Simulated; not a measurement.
# Nb2Cu4S8K2, LDA: a self-consistent calculation at fixed positions

Program: an electronic-structure code (development build), plane waves with its own PAW datasets. The cell is a known structure type with other elements put in, then strained and with its atoms displaced. It was generated, and needn't be a real material.

## Input

Lengths are in Å, energies in eV and positions fractional. Keys for the starting density, mixing and convergence are left out.

```yaml
crystal:
  lattice:
    - [-7.305462, 0.098091, 0.067022]
    - [-0.049646, 0.020985, 5.555441]
    - [-0.145374, 8.993528, 2.812536]
  atoms:
    - { symbol: Nb, position: [0.736614, 0.390643, 0.232031] }
    - { symbol: Nb, position: [0.247832, 0.604272, 0.77946] }
    - { symbol: Cu, position: [0.004557, 0.466645, 0.009273] }
    - { symbol: Cu, position: [0.511005, 0.470082, 0.988736] }
    - { symbol: S, position: [0.748442, 0.732736, 0.01282] }
    - { symbol: S, position: [0.247908, 0.74326, 0.995499] }
    - { symbol: K, position: [0.756329, 0.933359, 0.637089] }
    - { symbol: K, position: [0.256313, 0.555625, 0.363986] }
    - { symbol: S, position: [0.753318, 0.532569, 0.419656] }
    - { symbol: S, position: [0.241514, 0.960178, 0.571495] }
    - { symbol: Cu, position: [0.759214, 0.887325, 0.225617] }
    - { symbol: Cu, position: [0.252398, 0.110426, 0.778027] }
    - { symbol: S, position: [0.010429, 0.133489, 0.215796] }
    - { symbol: S, position: [0.982071, 0.346494, 0.782944] }
    - { symbol: S, position: [0.495253, 0.139322, 0.220454] }
    - { symbol: S, position: [0.51098, 0.365321, 0.771504] }
kpoints:
  mp_grid: { grid: [3, 4, 2], shift: [0.0, 0.5, 0.5] }
magnetization:
  spin_polarized: false
scf:
  occupations: { method: fermi_dirac, width: 0.0235 }
  lower_state_search: "off"
hamiltonian:
  pseudopotentials: { kind: paw }
  xc: lda
basis:
  ecutwfc: 420
```

## Result

- Free energy: -45069.3984 eV per cell, -2816.8374 eV per atom (its zero depends on the PAW datasets)
- Energy extrapolated to zero smearing: -45069.3984 eV per cell
- Valence electrons: 168
- k-points at the start of the run: 12
- Spin: not polarised

Electrons near each atom are the smooth valence density's integral over a sphere (radii in Å: Nb 1.40, Cu 1.40, S 1.32, K 1.40). The spheres may overlap, only waves up to 11 Å⁻¹ are summed, and the values aren't ionic charges.

| Atom | Electrons |
|---|---|
| Nb 1 | 11.78 |
| Nb 2 | 11.58 |
| Cu 3 | 18.85 |
| Cu 4 | 18.77 |
| S 5 | 5.41 |
| S 6 | 5.37 |
| K 7 | 7.78 |
| K 8 | 7.78 |
| S 9 | 5.53 |
| S 10 | 5.32 |
| Cu 11 | 18.86 |
| Cu 12 | 18.73 |
| S 13 | 5.35 |
| S 14 | 5.29 |
| S 15 | 5.40 |
| S 16 | 5.39 |

Long-wave Fourier components of the smooth valence density, as its integral over the cell times exp(-iG·r), in electrons:

| h k l | d, Å | Re | Im |
|---|---|---|---|
| 0 0 1 | 8.980 | 40.7 | -0.45 |
| 1 0 0 | 7.303 | 0.42 | 1.10 |
| 1 0 1 | 5.742 | 48.0 | -2.24 |
| 1 0 -1 | 5.593 | -47.2 | 1.81 |
| 0 1 1 | 5.318 | -22.7 | -3.10 |
| 0 1 0 | 5.296 | -23.9 | -4.62 |
| 0 0 2 | 4.490 | -20.6 | 1.80 |
| 1 1 1 | 4.351 | 9.65 | -2.76 |
| 1 1 0 | 4.306 | -7.54 | 3.27 |
| 1 -1 0 | 4.268 | 11.9 | 1.51 |
| 1 -1 -1 | 4.248 | -8.97 | -3.52 |
| 0 1 2 | 4.087 | -38.0 | -9.14 |
| 0 1 -1 | 4.057 | -39.8 | -7.88 |
| 1 0 2 | 3.872 | 22.0 | -5.23 |

This state isn't known to be the ground state.
